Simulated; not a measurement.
# B12Cs4Au2, PBE: a self-consistent calculation at fixed positions

Program: an electronic-structure code (development build), plane waves with its own PAW datasets. The cell is a slab in vacuum. It was generated, and needn't be a real material.

## Input

Lengths are in Å, energies in eV and positions fractional. Keys for the starting density, mixing and convergence are left out.

```yaml
crystal:
  lattice:
    - [5.766939, 0.0, 0.0]
    - [-2.883993, 4.994151, 0.0]
    - [0.0, 0.0, 21.138727]
  atoms:
    - { symbol: B, position: [0.295457, 0.125397, 0.060439] }
    - { symbol: B, position: [0.628668, 0.816888, 0.285188] }
    - { symbol: B, position: [0.010959, 0.000735, 0.161708] }
    - { symbol: B, position: [0.327207, 0.652714, 0.379361] }
    - { symbol: B, position: [0.989672, 0.523693, 0.161062] }
    - { symbol: B, position: [0.351384, 0.193823, 0.380048] }
    - { symbol: B, position: [0.316311, 0.666925, 0.06284] }
    - { symbol: B, position: [0.663862, 0.327216, 0.277259] }
    - { symbol: B, position: [0.467446, 0.993026, 0.165667] }
    - { symbol: B, position: [0.809604, 0.631632, 0.38406] }
    - { symbol: B, position: [0.864825, 0.682883, 0.062423] }
    - { symbol: B, position: [0.181995, 0.345993, 0.28185] }
    - { symbol: Cs, position: [0.507384, 0.505801, 0.169244] }
    - { symbol: Cs, position: [0.824843, 0.158324, 0.391696] }
    - { symbol: Cs, position: [0.809264, 0.14604, 0.059264] }
    - { symbol: Cs, position: [0.161741, 0.838006, 0.279803] }
    - { symbol: Au, position: [0.191698, 0.834473, 0.111227] }
    - { symbol: Au, position: [0.495548, 0.494259, 0.33439] }
kpoints:
  mp_grid: { grid: [4, 4, 1], shift: [0.0, 0.0, 0.0] }
magnetization:
  spin_polarized: false
scf:
  occupations: { method: fermi_dirac }
  lower_state_search: "off"
hamiltonian:
  pseudopotentials: { kind: paw }
  xc: pbe
basis:
  ecutwfc: 420
```

## Result

- Free energy: -50796.0586 eV per cell, -2822.0033 eV per atom (its zero depends on the PAW datasets)
- Energy extrapolated to zero smearing: -50795.8755 eV per cell
- Valence electrons: 110
- k-points at the start of the run: 10
- Spin: not polarised

Electrons near each atom are the smooth valence density's integral over a sphere (radii in Å: B 1.15, Cs 1.40, Au 1.40). The spheres may overlap, only waves up to 11 Å⁻¹ are summed, and the values aren't ionic charges.

| Atom | Electrons |
|---|---|
| B 1 | 2.86 |
| B 2 | 2.66 |
| B 3 | 2.50 |
| B 4 | 2.72 |
| B 5 | 2.71 |
| B 6 | 3.00 |
| B 7 | 2.98 |
| B 8 | 2.42 |
| B 9 | 2.97 |
| B 10 | 2.69 |
| B 11 | 2.62 |
| B 12 | 2.65 |
| Cs 13 | 6.85 |
| Cs 14 | 6.81 |
| Cs 15 | 6.82 |
| Cs 16 | 6.86 |
| Au 17 | 19.75 |
| Au 18 | 19.56 |

Long-wave Fourier components of the smooth valence density, as its integral over the cell times exp(-iG·r), in electrons:

| h k l | d, Å | Re | Im |
|---|---|---|---|
| 0 0 1 | 21.139 | 13.4 | -78.9 |
| 0 0 2 | 10.569 | -14.9 | -5.27 |
| 0 0 3 | 7.046 | 16.0 | -28.9 |
| 0 0 4 | 5.285 | -32.2 | -26.1 |
| 1 -1 0 | 4.995 | 3.69 | -10.5 |
| 0 1 0 | 4.994 | -5.31 | 10.9 |
| 1 0 0 | 4.994 | -9.07 | -12.2 |
| 1 -1 1 | 4.861 | -22.4 | -15.5 |
| 1 -1 -1 | 4.861 | -4.88 | -2.36 |
| 0 1 1 | 4.860 | 22.1 | 18.5 |
| 0 1 -1 | 4.860 | 4.68 | 2.63 |
| 1 0 1 | 4.860 | 0.97 | 0.02 |
| 1 0 -1 | 4.860 | 20.9 | -20.4 |
| 1 -1 2 | 4.516 | -23.2 | 22.4 |

This state isn't known to be the ground state.
